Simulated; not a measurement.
# O6NiSr2Mo, a composed functional: a self-consistent calculation at fixed positions

Program: an electronic-structure code (development build), plane waves with its own PAW datasets. The cell matches entry 1541624 of the Crystallography Open Database, at 1.007 times its volume per atom.

## Input

Lengths are in Å, energies in eV and positions fractional. Keys for the starting density, mixing and convergence are left out.

```yaml
crystal:
  lattice:
    - [0.0, 3.947656, 3.947656]
    - [3.947656, 0.0, 3.947656]
    - [3.947656, 3.947656, 0.0]
  atoms:
    - { symbol: O, position: [0.75, 0.25, 0.25] }
    - { symbol: O, position: [0.25, 0.75, 0.25] }
    - { symbol: O, position: [0.25, 0.75, 0.75] }
    - { symbol: O, position: [0.75, 0.25, 0.75] }
    - { symbol: O, position: [0.25, 0.25, 0.75] }
    - { symbol: O, position: [0.75, 0.75, 0.25] }
    - { symbol: Ni, position: [0.5, 0.5, 0.5] }
    - { symbol: Sr, position: [0.25, 0.25, 0.25] }
    - { symbol: Sr, position: [0.75, 0.75, 0.75] }
    - { symbol: Mo, position: [0.0, 0.0, 0.0] }
kpoints:
  mp_grid: { grid: [2, 2, 2], shift: [0, 0, 0] }
magnetization:
  spin_polarized: false
scf:
  occupations: { method: fermi_dirac, width: 0.0136 }
hamiltonian:
  pseudopotentials: { kind: paw }
  xc:
    exchange: pbe
    correlation: pbe
    exx: [{ coeff: 0.306, omega: 0.704 }, { coeff: 0.11 }]
basis:
  ecutwfc: 420
```

## Result

The hybrid ran on the mesh above. Its free energy and density were then corrected to a 4×4×4 mesh, by adding the change that a PBE run showed between the two meshes.

- Free energy: -21298.0046 eV per cell, -2129.8005 eV per atom (its zero depends on the PAW datasets)
- Valence electrons: 88
- k-points at the start of the run: 3
- Spin: not polarised

Electrons near each atom are the smooth valence density's integral over a sphere (radii in Å: O 0.95, Ni 1.38, Sr 1.40, Mo 1.40). The spheres may overlap, only waves up to 11 Å⁻¹ are summed, and the values aren't ionic charges.

| Atom | Electrons |
|---|---|
| O 1 | 5.73 |
| O 2 | 5.73 |
| O 3 | 5.73 |
| O 4 | 5.73 |
| O 5 | 5.73 |
| O 6 | 5.73 |
| Ni 7 | 18.24 |
| Sr 8 | 7.99 |
| Sr 9 | 7.99 |
| Mo 10 | 13.24 |

Long-wave Fourier components of the smooth valence density, as its integral over the cell times exp(-iG·r), in electrons:

| h k l | d, Å | Re | Im |
|---|---|---|---|
| 0 0 1 | 4.558 | -5.41 | 0.00 |
| 0 1 0 | 4.558 | -5.41 | 0.00 |
| 1 0 0 | 4.558 | -5.41 | 0.00 |
| 1 1 1 | 4.558 | -5.41 | 0.00 |
| 0 1 1 | 3.948 | 22.5 | 0.00 |
| 1 0 1 | 3.948 | 22.5 | 0.00 |
| 1 1 0 | 3.948 | 22.5 | 0.00 |
| 0 1 -1 | 2.791 | 19.7 | 0.00 |
| 1 0 -1 | 2.791 | 19.7 | 0.00 |
| 1 1 2 | 2.791 | 19.7 | 0.00 |
| 1 2 1 | 2.791 | 19.7 | 0.00 |
| 1 -1 0 | 2.791 | 19.7 | 0.00 |
| 2 1 1 | 2.791 | 19.7 | 0.00 |
| 0 1 2 | 2.381 | -6.32 | 0.00 |

This state isn't known to be the ground state.
